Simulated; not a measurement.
# La2Os4, BLYP: a self-consistent calculation at fixed positions

Program: an electronic-structure code (development build), plane waves with its own PAW datasets. The cell matches entry 1537874 of the Crystallography Open Database, at 1.048 times its volume per atom.

## Input

Lengths are in Å, energies in eV and positions fractional. Keys for the starting density, mixing and convergence are left out.

```yaml
crystal:
  lattice:
    - [0.0, 3.929181, 3.929181]
    - [3.929181, 0.0, 3.929181]
    - [3.929181, 3.929181, 0.0]
  atoms:
    - { symbol: La, position: [0.0, 0.0, 0.0] }
    - { symbol: La, position: [0.25, 0.25, 0.25] }
    - { symbol: Os, position: [0.625, 0.625, 0.625] }
    - { symbol: Os, position: [0.125, 0.625, 0.625] }
    - { symbol: Os, position: [0.625, 0.625, 0.125] }
    - { symbol: Os, position: [0.625, 0.125, 0.625] }
kpoints:
  mp_grid: { grid: [4, 4, 4], shift: [0.0, 0.0, 0.0] }
magnetization:
  spin_polarized: false
scf:
  occupations: { method: fermi_dirac }
  lower_state_search: "off"
hamiltonian:
  pseudopotentials: { kind: paw }
  xc: blyp
basis:
  ecutwfc: 420
```

## Result

- Free energy: -58176.5897 eV per cell, -9696.0983 eV per atom (its zero depends on the PAW datasets)
- Energy extrapolated to zero smearing: -58176.4656 eV per cell
- Valence electrons: 86
- k-points at the start of the run: 8
- Spin: not polarised

Electrons near each atom are the smooth valence density's integral over a sphere (radii in Å: La 1.40, Os 1.40). The spheres may overlap, only waves up to 11 Å⁻¹ are summed, and the values aren't ionic charges.

| Atom | Electrons |
|---|---|
| La 1 | 8.37 |
| La 2 | 8.37 |
| Os 3 | 14.83 |
| Os 4 | 14.83 |
| Os 5 | 14.83 |
| Os 6 | 14.83 |

Long-wave Fourier components of the smooth valence density, as its integral over the cell times exp(-iG·r), in electrons:

| h k l | d, Å | Re | Im |
|---|---|---|---|
| 0 0 1 | 4.537 | -10.6 | 10.6 |
| 0 1 0 | 4.537 | -10.6 | 10.6 |
| 1 0 0 | 4.537 | -10.6 | 10.6 |
| 1 1 1 | 4.537 | -10.6 | -10.6 |
| 0 1 -1 | 2.778 | 6.81 | 0.00 |
| 1 0 -1 | 2.778 | 6.81 | 0.00 |
| 1 1 2 | 2.778 | 6.81 | 0.00 |
| 1 -1 0 | 2.778 | 6.81 | 0.00 |
| 1 2 1 | 2.778 | 6.81 | 0.00 |
| 2 1 1 | 2.778 | 6.81 | 0.00 |
| 0 1 2 | 2.369 | 12.1 | 12.1 |
| 0 2 1 | 2.369 | 12.1 | 12.1 |
| 1 0 2 | 2.369 | 12.1 | 12.1 |
| 1 1 -1 | 2.369 | 12.1 | -12.1 |

This state isn't known to be the ground state.
